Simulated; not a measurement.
# Ti2Cl2O2, PBE: a self-consistent calculation at fixed positions

Program: an electronic-structure code (development build), plane waves with its own PAW datasets. The cell matches entry 1538554 of the Crystallography Open Database, at 1.005 times its volume per atom.

## Input

Lengths are in Å, energies in eV and positions fractional. Keys for the starting density, mixing and convergence are left out.

```yaml
crystal:
  lattice:
    - [3.7966608, 0.0, 0.0]
    - [0.0, 3.38594024, 0.0]
    - [0.0, 0.0, 8.04411247]
  atoms:
    - { symbol: Ti, position: [0.0, 0.5, 0.122] }
    - { symbol: Ti, position: [0.5, 0.0, 0.878] }
    - { symbol: Cl, position: [0.0, 0.0, 0.32] }
    - { symbol: Cl, position: [0.5, 0.5, 0.68] }
    - { symbol: O, position: [0.0, 0.0, 0.935] }
    - { symbol: O, position: [0.5, 0.5, 0.065] }
kpoints:
  mp_grid: { grid: [5, 5, 3], shift: [0.0, 0.0, 0.0] }
magnetization:
  spin_polarized: true
scf:
  occupations: { method: gaussian, width: 0.1881 }
hamiltonian:
  pseudopotentials: { kind: paw }
  xc: pbe
basis:
  ecutwfc: 420
```

## Result

- Free energy: -8301.7923 eV per cell, -1383.6321 eV per atom (its zero depends on the PAW datasets)
- Energy extrapolated to zero smearing: -8301.7526 eV per cell
- Valence electrons: 50
- k-points at the start of the run: 38 (the crystal's symmetry wasn't imposed)
- Spin: collinear
- Total spin moment of the cell: about 2.0 μB

Electrons near each atom are the smooth valence density's integral over a sphere (radii in Å: Ti 1.40, Cl 1.28, O 0.95). The spheres may overlap, only waves up to 11 Å⁻¹ are summed, and the values aren't ionic charges. The spin moments are the program's own, from other spheres that don't overlap.

| Atom | Electrons | Spin moment, μB |
|---|---|---|
| Ti 1 | 11.39 | 0.64 |
| Ti 2 | 11.39 | 0.64 |
| Cl 3 | 6.32 | 0.01 |
| Cl 4 | 6.32 | 0.01 |
| O 5 | 5.74 | 0.00 |
| O 6 | 5.74 | 0.00 |

Long-wave Fourier components of the smooth valence density, as its integral over the cell times exp(-iG·r), in electrons:

| h k l | d, Å | Re | Im |
|---|---|---|---|
| 0 0 1 | 8.044 | 20.9 | 0.00 |
| 0 0 2 | 4.022 | 1.57 | 0.00 |
| 1 0 1 | 3.433 | 0.00 | -14.7 |
| 1 0 -1 | 3.433 | 0.00 | 14.7 |
| 0 1 1 | 3.121 | 0.00 | 7.22 |
| 0 1 -1 | 3.121 | 0.00 | -7.22 |
| 1 0 2 | 2.761 | 0.00 | -2.73 |
| 1 0 -2 | 2.761 | 0.00 | 2.73 |
| 0 0 3 | 2.681 | -0.37 | 0.00 |
| 0 1 2 | 2.590 | 0.00 | 22.9 |
| 0 1 -2 | 2.590 | 0.00 | -22.9 |
| 1 1 0 | 2.527 | 0.59 | 0.00 |
| 1 -1 0 | 2.527 | 0.59 | 0.00 |
| 1 1 1 | 2.411 | -3.67 | 0.00 |

This state isn't known to be the ground state.
